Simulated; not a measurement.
# ZnWO6Sr2, PBE: a self-consistent calculation at fixed positions

Program: an electronic-structure code (development build), plane waves with its own PAW datasets. The cell is a slab in vacuum. It was generated, and needn't be a real material.

## Input

Lengths are in Å, energies in eV and positions fractional. Keys for the starting density, mixing and convergence are left out.

```yaml
crystal:
  lattice:
    - [5.823907, 0.0, 0.0]
    - [-0.08527, 5.36154, 0.0]
    - [0.0, 0.0, 18.50690922]
  atoms:
    - { symbol: Zn, position: [0.097854, 0.932594, 0.5610129] }
    - { symbol: W, position: [0.609265, 0.408305, 0.55710412] }
    - { symbol: O, position: [0.328463, 0.700128, 0.55751294] }
    - { symbol: O, position: [0.126296, 0.892642, 0.45285948] }
    - { symbol: O, position: [0.876957, 0.124812, 0.55179307] }
    - { symbol: O, position: [0.614176, 0.335551, 0.4389871] }
    - { symbol: O, position: [0.876958, 0.69385, 0.55954909] }
    - { symbol: O, position: [0.329093, 0.13572, 0.55092094] }
    - { symbol: Sr, position: [0.105219, 0.362235, 0.45791557] }
    - { symbol: Sr, position: [0.601932, 0.91295, 0.44299347] }
kpoints:
  mp_grid: { grid: [3, 4, 1], shift: [0.5, 0.5, 0.0] }
magnetization:
  spin_polarized: false
scf:
  occupations: { method: fermi_dirac }
hamiltonian:
  pseudopotentials: { kind: paw }
  xc: pbe
basis:
  ecutwfc: 420
efield:
  axis: 3
  dipole_correction: true
  amplitude: -0.246
```

## Result

- Free energy: -24193.6594 eV per cell, -2419.3659 eV per atom (its zero depends on the PAW datasets)
- Energy extrapolated to zero smearing: -24193.6051 eV per cell
- Valence electrons: 82
- k-points at the start of the run: 6
- Spin: not polarised

Electrons near each atom are the smooth valence density's integral over a sphere (radii in Å: Zn 1.40, W 1.40, O 0.95, Sr 1.40). The spheres may overlap, only waves up to 11 Å⁻¹ are summed, and the values aren't ionic charges.

| Atom | Electrons |
|---|---|
| Zn 1 | 13.71 |
| W 2 | 11.88 |
| O 3 | 5.53 |
| O 4 | 5.54 |
| O 5 | 5.72 |
| O 6 | 5.55 |
| O 7 | 5.58 |
| O 8 | 5.67 |
| Sr 9 | 8.06 |
| Sr 10 | 8.06 |

Long-wave Fourier components of the smooth valence density, as its integral over the cell times exp(-iG·r), in electrons:

| h k l | d, Å | Re | Im |
|---|---|---|---|
| 0 0 1 | 18.507 | -76.1 | 7.53 |
| 0 0 2 | 9.254 | 59.8 | -13.6 |
| 0 0 3 | 6.169 | -37.0 | 17.1 |
| 1 0 0 | 5.823 | 2.42 | -1.63 |
| 1 0 1 | 5.555 | -1.50 | 3.91 |
| 1 0 -1 | 5.555 | -3.46 | -0.38 |
| 0 1 0 | 5.362 | 7.45 | -2.27 |
| 0 1 1 | 5.150 | -8.61 | 2.61 |
| 0 1 -1 | 5.150 | -5.30 | 1.95 |
| 1 0 2 | 4.928 | 0.87 | -5.89 |
| 1 0 -2 | 4.928 | 4.32 | 1.70 |
| 0 1 2 | 4.639 | 8.51 | -3.06 |
| 0 1 -2 | 4.639 | 2.59 | -1.55 |
| 0 0 4 | 4.627 | 12.4 | -17.7 |

This state isn't known to be the ground state.
